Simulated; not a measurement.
# La2F3, PBE: a self-consistent calculation at fixed positions

Program: an electronic-structure code (development build), plane waves with its own PAW datasets. The cell is a known structure type with other elements put in, at an estimated volume. It was generated, and needn't be a real material.

## Input

Lengths are in Å, energies in eV and positions fractional. Keys for the starting density, mixing and convergence are left out.

```yaml
crystal:
  lattice:
    - [4.052875, 0.0, 0.0]
    - [-2.026438, 3.509893, 0.0]
    - [0.0, 0.0, 6.311348]
  atoms:
    - { symbol: La, position: [0.3333, 0.6667, 0.25] }
    - { symbol: La, position: [0.6667, 0.3333, 0.75] }
    - { symbol: F, position: [0.25, 0.25, 0.0] }
    - { symbol: F, position: [0.75, 0.0, 0.0] }
    - { symbol: F, position: [0.0, 0.75, 0.0] }
kpoints:
  mp_grid: { grid: [5, 5, 3], shift: [0.0, 0.0, 0.5] }
magnetization:
  spin_polarized: false
scf:
  occupations: { method: gaussian, width: 0.0222 }
  lower_state_search: "off"
hamiltonian:
  pseudopotentials: { kind: paw }
  xc: pbe
basis:
  ecutwfc: 420
```

## Result

- Free energy: -14924.6804 eV per cell, -2984.9361 eV per atom (its zero depends on the PAW datasets)
- Energy extrapolated to zero smearing: -14924.6800 eV per cell
- Valence electrons: 43
- k-points at the start of the run: 24
- Spin: not polarised

Electrons near each atom are the smooth valence density's integral over a sphere (radii in Å: La 1.40, F 0.96). The spheres may overlap, only waves up to 11 Å⁻¹ are summed, and the values aren't ionic charges.

| Atom | Electrons |
|---|---|
| La 1 | 8.37 |
| La 2 | 8.37 |
| F 3 | 6.89 |
| F 4 | 6.89 |
| F 5 | 6.89 |

Long-wave Fourier components of the smooth valence density, as its integral over the cell times exp(-iG·r), in electrons:

| h k l | d, Å | Re | Im |
|---|---|---|---|
| 0 0 1 | 6.311 | 19.8 | 0.00 |
| 1 -1 0 | 3.510 | 0.80 | 0.00 |
| 0 1 0 | 3.510 | 0.80 | 0.00 |
| 1 0 0 | 3.510 | 0.80 | 0.00 |
| 0 0 2 | 3.156 | 8.26 | 0.00 |
| 1 -1 1 | 3.067 | 12.6 | 0.00 |
| 1 -1 -1 | 3.067 | -1.95 | 0.00 |
| 0 1 1 | 3.067 | 12.6 | 0.00 |
| 0 1 -1 | 3.067 | -1.95 | 0.00 |
| 1 0 1 | 3.067 | -1.95 | 0.00 |
| 1 0 -1 | 3.067 | 12.6 | 0.00 |
| 1 -1 2 | 2.347 | 7.08 | 0.00 |
| 1 -1 -2 | 2.347 | 7.09 | 0.00 |
| 0 1 2 | 2.347 | 7.08 | 0.00 |

This state isn't known to be the ground state.
